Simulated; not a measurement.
# KErTe2, r2SCAN: a self-consistent calculation at fixed positions

Program: an electronic-structure code (development build), plane waves with its own PAW datasets. The cell is strained, with displaced atoms. It was generated, and needn't be a real material.

## Input

Lengths are in Å, energies in eV and positions fractional. Keys for the starting density, mixing and convergence are left out.

```yaml
crystal:
  lattice:
    - [2.362488, 3.866854, 0.122794]
    - [-2.228812, 3.789676, 0.017001]
    - [0.149516, -2.404112, 7.67654]
  atoms:
    - { symbol: K, position: [0.534581, 0.515226, 0.503786] }
    - { symbol: Er, position: [0.075272, 0.05716, 0.016421] }
    - { symbol: Te, position: [0.277966, 0.3352, 0.806373] }
    - { symbol: Te, position: [0.872007, 0.790737, 0.190473] }
kpoints:
  mp_grid: { grid: [5, 5, 3], shift: [0.5, 0.0, 0.0] }
magnetization:
  spin_polarized: false
scf:
  occupations: { method: fermi_dirac }
  lower_state_search: standard
hamiltonian:
  pseudopotentials: { kind: paw }
  xc: r2scan
basis:
  ecutwfc: 500
```

## Result

- Free energy: -27633.7054 eV per cell, -6908.4264 eV per atom (its zero depends on the PAW datasets)
- Energy extrapolated to zero smearing: -27633.5315 eV per cell
- Valence electrons: 63
- k-points at the start of the run: 38
- Spin: not polarised

Electrons near each atom are the smooth valence density's integral over a sphere (radii in Å: K 1.40, Er 1.40, Te 1.40). The spheres may overlap, only waves up to 11 Å⁻¹ are summed, and the values aren't ionic charges.

| Atom | Electrons |
|---|---|
| K 1 | 7.84 |
| Er 2 | 20.09 |
| Te 3 | 14.26 |
| Te 4 | 14.37 |

Long-wave Fourier components of the smooth valence density, as its integral over the cell times exp(-iG·r), in electrons:

| h k l | d, Å | Re | Im |
|---|---|---|---|
| 0 0 1 | 7.713 | 22.6 | -1.77 |
| 1 0 0 | 3.973 | 15.0 | -9.41 |
| 0 0 2 | 3.856 | 5.22 | -4.04 |
| 0 1 0 | 3.810 | 6.53 | -3.99 |
| 1 1 -1 | 3.752 | -0.68 | -0.59 |
| 1 0 -1 | 3.705 | 5.42 | 1.13 |
| 0 1 -1 | 3.700 | 1.77 | 4.01 |
| 1 1 0 | 3.671 | 2.44 | 2.84 |
| 1 0 1 | 3.381 | 37.1 | -19.1 |
| 0 1 1 | 3.189 | 34.9 | -13.9 |
| 1 1 -2 | 3.139 | 24.9 | -19.7 |
| 0 1 -2 | 3.004 | -0.26 | 2.26 |
| 1 1 1 | 3.002 | 1.33 | -7.09 |
| 1 0 -2 | 2.937 | -5.02 | 4.53 |

This state isn't known to be the ground state.
